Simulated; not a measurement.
# K4Pb2Cd, a composed functional: a self-consistent calculation at fixed positions

Program: an electronic-structure code (development build), plane waves with its own PAW datasets. The cell is a crystal's, with a point defect. It was generated, and needn't be a real material.

## Input

Lengths are in Å, energies in eV and positions fractional. Keys for the starting density, mixing and convergence are left out.

```yaml
crystal:
  lattice:
    - [-6.331383, -0.00248, 0.009911]
    - [-0.010058, -4.225236, 5.394287]
    - [-0.006755, 4.238456, 5.404667]
  atoms:
    - { symbol: K, position: [0.713985, 0.334988, 0.033023] }
    - { symbol: K, position: [0.286073, 0.006848, 0.337664] }
    - { symbol: K, position: [0.704906, 0.896721, 0.702223] }
    - { symbol: K, position: [0.220204, 0.68766, 0.916481] }
    - { symbol: Pb, position: [0.713783, 0.736507, 0.259807] }
    - { symbol: Pb, position: [0.226417, 0.198972, 0.788006] }
    - { symbol: Cd, position: [0.507702, 0.505633, 0.455568] }
kpoints:
  mp_grid: { grid: [3, 3, 3], shift: [0.5, 0.5, 0.0] }
magnetization:
  spin_polarized: false
scf:
  occupations: { method: fermi_dirac, width: 0.0302 }
  lower_state_search: "off"
hamiltonian:
  pseudopotentials: { kind: paw }
  xc: { exchange: { pbe: 0.16, b88: 0.84 }, correlation: lda }
basis:
  ecutwfc: 420
```

## Result

- Free energy: -38652.1673 eV per cell, -5521.7382 eV per atom (its zero depends on the PAW datasets)
- Energy extrapolated to zero smearing: -38652.1573 eV per cell
- Valence electrons: 84
- k-points at the start of the run: 14
- Spin: not polarised

Electrons near each atom are the smooth valence density's integral over a sphere (radii in Å: K 1.40, Pb 1.40, Cd 1.40). The spheres may overlap, only waves up to 11 Å⁻¹ are summed, and the values aren't ionic charges.

| Atom | Electrons |
|---|---|
| K 1 | 7.85 |
| K 2 | 7.86 |
| K 3 | 7.85 |
| K 4 | 7.85 |
| Pb 5 | 12.39 |
| Pb 6 | 12.05 |
| Cd 7 | 19.06 |

Long-wave Fourier components of the smooth valence density, as its integral over the cell times exp(-iG·r), in electrons:

| h k l | d, Å | Re | Im |
|---|---|---|---|
| 0 0 1 | 6.669 | -7.56 | -2.34 |
| 0 1 0 | 6.654 | -8.49 | 6.00 |
| 1 0 0 | 6.331 | -23.1 | 0.51 |
| 0 1 1 | 5.399 | 19.5 | 2.76 |
| 1 0 1 | 4.595 | 31.1 | 7.21 |
| 1 1 0 | 4.593 | 1.85 | -10.2 |
| 1 0 -1 | 4.589 | 3.77 | -10.6 |
| 1 -1 0 | 4.581 | 27.3 | -4.07 |
| 0 1 -1 | 4.232 | -5.38 | -12.0 |
| 1 1 1 | 4.115 | -13.9 | -1.86 |
| 1 -1 -1 | 4.102 | -14.0 | 1.87 |
| 1 1 -1 | 3.520 | 5.22 | 8.46 |
| 1 -1 1 | 3.517 | -30.2 | -5.14 |
| 0 0 2 | 3.335 | -2.55 | 16.8 |

This state isn't known to be the ground state.
